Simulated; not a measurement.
# F6CrHg, LDA +U: a self-consistent calculation at fixed positions

Program: an electronic-structure code (development build), plane waves with its own PAW datasets. The cell is strained, with displaced atoms. It was generated, and needn't be a real material.

## Input

Lengths are in Å, energies in eV and positions fractional. Keys for the starting density, mixing and convergence are left out.

```yaml
crystal:
  lattice:
    - [5.12677, 0.027317, -0.057775]
    - [-2.539728, 4.377978, 0.0261]
    - [-0.069344, -2.930739, 4.64241]
  atoms:
    - { symbol: F, position: [0.202808, 0.821787, 0.779307] }
    - { symbol: F, position: [0.954151, 0.115549, 0.743304] }
    - { symbol: F, position: [0.613293, 0.558088, 0.797761] }
    - { symbol: F, position: [0.737163, 0.103384, 0.203068] }
    - { symbol: F, position: [0.088163, 0.827139, 0.206798] }
    - { symbol: F, position: [0.375957, 0.463046, 0.218074] }
    - { symbol: Cr, position: [0.981238, 0.992696, 0.010185] }
    - { symbol: Hg, position: [0.564267, 0.043447, 0.482511] }
kpoints:
  mp_grid: { grid: [4, 5, 4], shift: [0.5, 0.5, 0.0] }
magnetization:
  spin_polarized: true
scf:
  occupations: { method: fermi_dirac, width: 0.0148 }
hamiltonian:
  pseudopotentials: { kind: paw }
  xc: lda
  hubbard:
    projectors: all-electron-ortho-atomic
    sites: [{ species: Cr, l: d, u_eff: 6.44 }]
    double_counting: amf
basis:
  ecutwfc: 420
```

## Result

- Free energy: -21607.7777 eV per cell, -2700.9722 eV per atom (its zero depends on the PAW datasets)
- Energy extrapolated to zero smearing: -21607.7777 eV per cell
- Valence electrons: 76
- k-points at the start of the run: 40
- Spin: collinear, with every site's spin moment under 0.01 μB

Electrons near each atom are the smooth valence density's integral over a sphere (radii in Å: F 0.96, Cr 1.40, Hg 1.40). The spheres may overlap, only waves up to 11 Å⁻¹ are summed, and the values aren't ionic charges.

| Atom | Electrons |
|---|---|
| F 1 | 6.63 |
| F 2 | 6.67 |
| F 3 | 6.70 |
| F 4 | 6.83 |
| F 5 | 6.67 |
| F 6 | 6.67 |
| Cr 7 | 14.88 |
| Hg 8 | 18.73 |

Eigenvalues of the Hubbard occupation matrices (spin up; spin down):

- Cr 7 3d: 0.15 0.24 0.32 0.34 0.98; 0.15 0.24 0.32 0.34 0.98

Long-wave Fourier components of the smooth valence density, as its integral over the cell times exp(-iG·r), in electrons:

| h k l | d, Å | Re | Im |
|---|---|---|---|
| 0 0 1 | 4.640 | 2.90 | -2.14 |
| 1 -1 0 | 4.224 | 0.88 | 3.30 |
| 1 0 0 | 4.212 | 0.05 | 5.59 |
| 0 1 -1 | 4.189 | -0.67 | 8.58 |
| 1 0 -1 | 3.783 | 23.1 | -8.10 |
| 0 1 0 | 3.712 | 27.1 | 0.51 |
| 1 -1 1 | 3.691 | 27.3 | 1.88 |
| 1 -1 -1 | 2.756 | 18.0 | -5.58 |
| 0 1 -2 | 2.729 | 18.6 | -2.81 |
| 1 0 1 | 2.714 | 17.5 | -0.34 |
| 2 -1 0 | 2.563 | 4.51 | -4.80 |
| 1 1 -1 | 2.554 | 1.98 | -6.68 |
| 1 -2 1 | 2.530 | 3.72 | 5.39 |
| 1 0 -2 | 2.382 | -3.59 | 11.7 |

This state isn't known to be the ground state.
